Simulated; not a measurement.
# Dy4In2, PBE: a self-consistent calculation at fixed positions

Program: an electronic-structure code (development build), plane waves with its own PAW datasets. The cell matches entry 1525488 of the Crystallography Open Database, at 1.004 times its volume per atom.

## Input

Lengths are in Å, energies in eV and positions fractional. Keys for the starting density, mixing and convergence are left out.

```yaml
crystal:
  lattice:
    - [5.35073133, 0.0, 0.0]
    - [-2.67536567, 4.63386552, 0.0]
    - [0.0, 0.0, 6.68666163]
  atoms:
    - { symbol: Dy, position: [0.3333, 0.6667, 0.75], spin: 5.0 }
    - { symbol: Dy, position: [0.6666, 0.3333, 0.25], spin: 5.0 }
    - { symbol: In, position: [0.3333, 0.6667, 0.25] }
    - { symbol: In, position: [0.6666, 0.3333, 0.75] }
    - { symbol: Dy, position: [0.0, 0.0, 0.0], spin: 5.0 }
    - { symbol: Dy, position: [0.0, 0.0, 0.5], spin: 5.0 }
kpoints:
  mp_grid: { grid: [4, 4, 3], shift: [0.0, 0.0, 0.5] }
magnetization:
  spin_polarized: true
scf:
  occupations: { method: gaussian, width: 0.0138 }
hamiltonian:
  pseudopotentials: { kind: paw }
  xc: pbe
basis:
  ecutwfc: 420
```

## Result

- Free energy: -53619.3382 eV per cell, -8936.5564 eV per atom (its zero depends on the PAW datasets)
- Energy extrapolated to zero smearing: -53619.3364 eV per cell
- Valence electrons: 106
- k-points at the start of the run: 26 (the crystal's symmetry wasn't imposed)
- Spin: collinear
- Total spin moment of the cell: about 18.8 μB

Electrons near each atom are the smooth valence density's integral over a sphere (radii in Å: Dy 1.40, In 1.40). The spheres may overlap, only waves up to 11 Å⁻¹ are summed, and the values aren't ionic charges. The spin moments are the program's own, from other spheres that don't overlap.

| Atom | Electrons | Spin moment, μB |
|---|---|---|
| Dy 1 | 17.84 | 4.62 |
| Dy 2 | 17.84 | 4.62 |
| In 3 | 11.59 | 0.00 |
| In 4 | 11.59 | 0.00 |
| Dy 5 | 17.80 | 4.62 |
| Dy 6 | 17.80 | 4.62 |

Long-wave Fourier components of the smooth valence density, as its integral over the cell times exp(-iG·r), in electrons:

| h k l | d, Å | Re | Im |
|---|---|---|---|
| 1 -1 0 | 4.634 | 5.76 | -0.01 |
| 1 0 0 | 4.634 | 5.76 | -0.01 |
| 0 1 0 | 4.634 | 5.77 | 0.00 |
| 1 -1 1 | 3.809 | -9.38 | 0.00 |
| 1 -1 -1 | 3.809 | 9.39 | 0.00 |
| 1 0 1 | 3.809 | 9.39 | 0.00 |
| 1 0 -1 | 3.809 | -9.38 | 0.00 |
| 0 1 1 | 3.809 | -9.38 | 0.00 |
| 0 1 -1 | 3.809 | 9.39 | 0.00 |
| 0 0 2 | 3.343 | -16.7 | 0.00 |
| 1 -1 2 | 2.711 | 41.7 | 0.01 |
| 1 -1 -2 | 2.711 | 41.7 | 0.01 |
| 1 0 2 | 2.711 | 41.7 | 0.01 |
| 1 0 -2 | 2.711 | 41.7 | 0.01 |

This state isn't known to be the ground state. An open f shell has many self-consistent states, and a run often ends in a higher one.
